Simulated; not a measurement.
# N2OCH5, r2SCAN: a self-consistent calculation at fixed positions

Program: an electronic-structure code (development build), plane waves with its own PAW datasets. The system is an isolated atom, molecule or cluster in a periodic box.

## Input

Lengths are in Å, energies in eV and positions fractional. Keys for the starting density, mixing and convergence are left out.

```yaml
crystal:
  lattice:
    - [12.213458, 0.0, 0.0]
    - [0.0, 11.637614, 0.0]
    - [0.0, 0.0, 12.522105]
  atoms:
    - { symbol: "N", position: [0.434123385, 0.44509833, 0.423322798], spin: 1.0 }
    - { symbol: "N", position: [0.477100585, 0.527661389, 0.495206036], spin: 0.0 }
    - { symbol: O, position: [0.539722632, 0.598993341, 0.436209285], spin: 0.0 }
    - { symbol: C, position: [0.546968856, 0.464597176, 0.569993769], spin: 0.0 }
    - { symbol: H, position: [0.383426948, 0.484844899, 0.374151303], spin: 0.0 }
    - { symbol: H, position: [0.596517016, 0.554232278, 0.396594001], spin: 0.0 }
    - { symbol: H, position: [0.590724592, 0.526276158, 0.625848697], spin: 0.0 }
    - { symbol: H, position: [0.616573052, 0.415928093, 0.526483368], spin: 0.0 }
    - { symbol: H, position: [0.502285459, 0.401006659, 0.616317804], spin: 0.0 }
kpoints:
  mp_grid: { grid: [1, 1, 1], shift: [0.0, 0.0, 0.0] }
magnetization:
  spin_polarized: true
scf:
  occupations: { method: fermi_dirac }
hamiltonian:
  pseudopotentials: { kind: paw }
  xc: r2scan
basis:
  ecutwfc: 500
```

## Result

- Free energy: -1665.6632 eV per cell, -185.0737 eV per atom (its zero depends on the PAW datasets)
- Energy extrapolated to zero smearing: -1665.6632 eV per cell
- Valence electrons: 25
- k-points at the start of the run: 1
- Spin: collinear
- Total spin moment of the cell: about 1.0 μB

Electrons near each atom are the smooth valence density's integral over a sphere (radii in Å: N 1.02, O 0.95, C 1.06, H 0.66). The spheres may overlap, only waves up to 11 Å⁻¹ are summed, and the values aren't ionic charges. The spin moments are the program's own, from other spheres that don't overlap.

| Atom | Electrons | Spin moment, μB |
|---|---|---|
| N 1 | 5.15 | 0.20 |
| N 2 | 5.69 | 0.06 |
| O 3 | 6.03 | 0.03 |
| C 4 | 4.61 | 0.00 |
| H 5 | 1.03 | 0.00 |
| H 6 | 0.98 | 0.00 |
| H 7 | 0.83 | 0.00 |
| H 8 | 0.81 | 0.00 |
| H 9 | 0.88 | 0.00 |

Long-wave Fourier components of the smooth valence density, as its integral over the cell times exp(-iG·r), in electrons:

| h k l | d, Å | Re | Im |
|---|---|---|---|
| 0 0 1 | 12.522 | -22.0 | -2.83 |
| 1 0 0 | 12.213 | -22.8 | 0.90 |
| 0 1 0 | 11.638 | -22.2 | 1.12 |
| 1 0 1 | 8.743 | 18.7 | 1.71 |
| 1 0 -1 | 8.743 | 21.5 | -3.31 |
| 0 1 1 | 8.525 | 20.9 | 1.12 |
| 0 1 -1 | 8.525 | 18.2 | -3.48 |
| 1 1 0 | 8.425 | 19.1 | -1.85 |
| 1 -1 0 | 8.425 | 21.3 | 0.65 |
| 1 1 1 | 6.990 | -16.8 | 0.65 |
| 1 1 -1 | 6.990 | -17.0 | 2.98 |
| 1 -1 1 | 6.990 | -16.1 | -3.65 |
| 1 -1 -1 | 6.990 | -21.5 | 2.12 |
| 0 0 2 | 6.261 | 14.6 | 4.93 |

This state isn't known to be the ground state.
